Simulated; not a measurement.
# Gd2O4H2, r2SCAN: a self-consistent calculation at fixed positions

Program: an electronic-structure code (development build), plane waves with its own PAW datasets. The cell is a known structure type with other elements put in, at an estimated volume. It was generated, and needn't be a real material.

## Input

Lengths are in Å, energies in eV and positions fractional. Keys for the starting density, mixing and convergence are left out.

```yaml
crystal:
  lattice:
    - [5.56072941, 0.0, 0.0]
    - [0.0, 4.94337833, 0.0]
    - [0.0, 0.0, 3.38117003]
  atoms:
    - { symbol: Gd, position: [0.0, 0.2384, 0.0], spin: 7.0 }
    - { symbol: Gd, position: [0.5, 0.7616, 0.5], spin: -7.0 }
    - { symbol: O, position: [0.3205, 0.4816, 0.0] }
    - { symbol: O, position: [0.8205, 0.5184, 0.5] }
    - { symbol: O, position: [0.6207, 0.9925, 0.0] }
    - { symbol: O, position: [0.1207, 0.0075, 0.5] }
    - { symbol: H, position: [0.5093, 0.2044, 0.0] }
    - { symbol: H, position: [0.0093, 0.7956, 0.5] }
kpoints:
  mp_grid: { grid: [3, 4, 5], shift: [0.5, 0.5, 0.0] }
magnetization:
  spin_polarized: true
scf:
  occupations: { method: gaussian, width: 0.0209 }
hamiltonian:
  pseudopotentials: { kind: paw }
  xc: r2scan
basis:
  ecutwfc: 500
```

## Result

- Free energy: -21007.7427 eV per cell, -2625.9678 eV per atom (its zero depends on the PAW datasets)
- Energy extrapolated to zero smearing: -21007.7427 eV per cell
- Valence electrons: 62
- k-points at the start of the run: 18
- Spin: collinear
- Total spin moment of the cell: about 0.0 μB

Electrons near each atom are the smooth valence density's integral over a sphere (radii in Å: Gd 1.40, O 0.95, H 0.66). The spheres may overlap, only waves up to 11 Å⁻¹ are summed, and the values aren't ionic charges. The spin moments are the program's own, from other spheres that don't overlap.

| Atom | Electrons | Spin moment, μB |
|---|---|---|
| Gd 1 | 15.97 | 6.79 |
| Gd 2 | 15.97 | -6.79 |
| O 3 | 5.71 | 0.00 |
| O 4 | 5.71 | 0.00 |
| O 5 | 5.84 | 0.01 |
| O 6 | 5.84 | -0.01 |
| H 7 | 0.62 | 0.00 |
| H 8 | 0.62 | 0.00 |

Long-wave Fourier components of the smooth valence density, as the integral over the cell of the density times exp(-iG·r), in electrons:

| h k l | d, Å | Re | Im |
|---|---|---|---|
| 0 1 0 | 4.943 | 2.31 | 0.00 |
| 1 1 0 | 3.695 | -1.32 | -23.0 |
| 1 -1 0 | 3.695 | 1.32 | 23.0 |
| 1 0 1 | 2.889 | 8.99 | -1.91 |
| 1 0 -1 | 2.889 | 8.99 | -1.91 |
| 0 1 1 | 2.791 | 0.00 | -21.1 |
| 0 1 -1 | 2.791 | 0.00 | -21.1 |
| 2 0 0 | 2.780 | 15.5 | -1.98 |
| 1 1 1 | 2.494 | -1.32 | 12.6 |
| 1 1 -1 | 2.494 | -1.32 | 12.6 |
| 1 -1 1 | 2.494 | -1.32 | 12.6 |
| 1 -1 -1 | 2.494 | -1.32 | 12.6 |
| 0 2 0 | 2.472 | -2.35 | 0.00 |
| 2 1 0 | 2.423 | 6.77 | -13.6 |

This state isn't known to be the ground state.
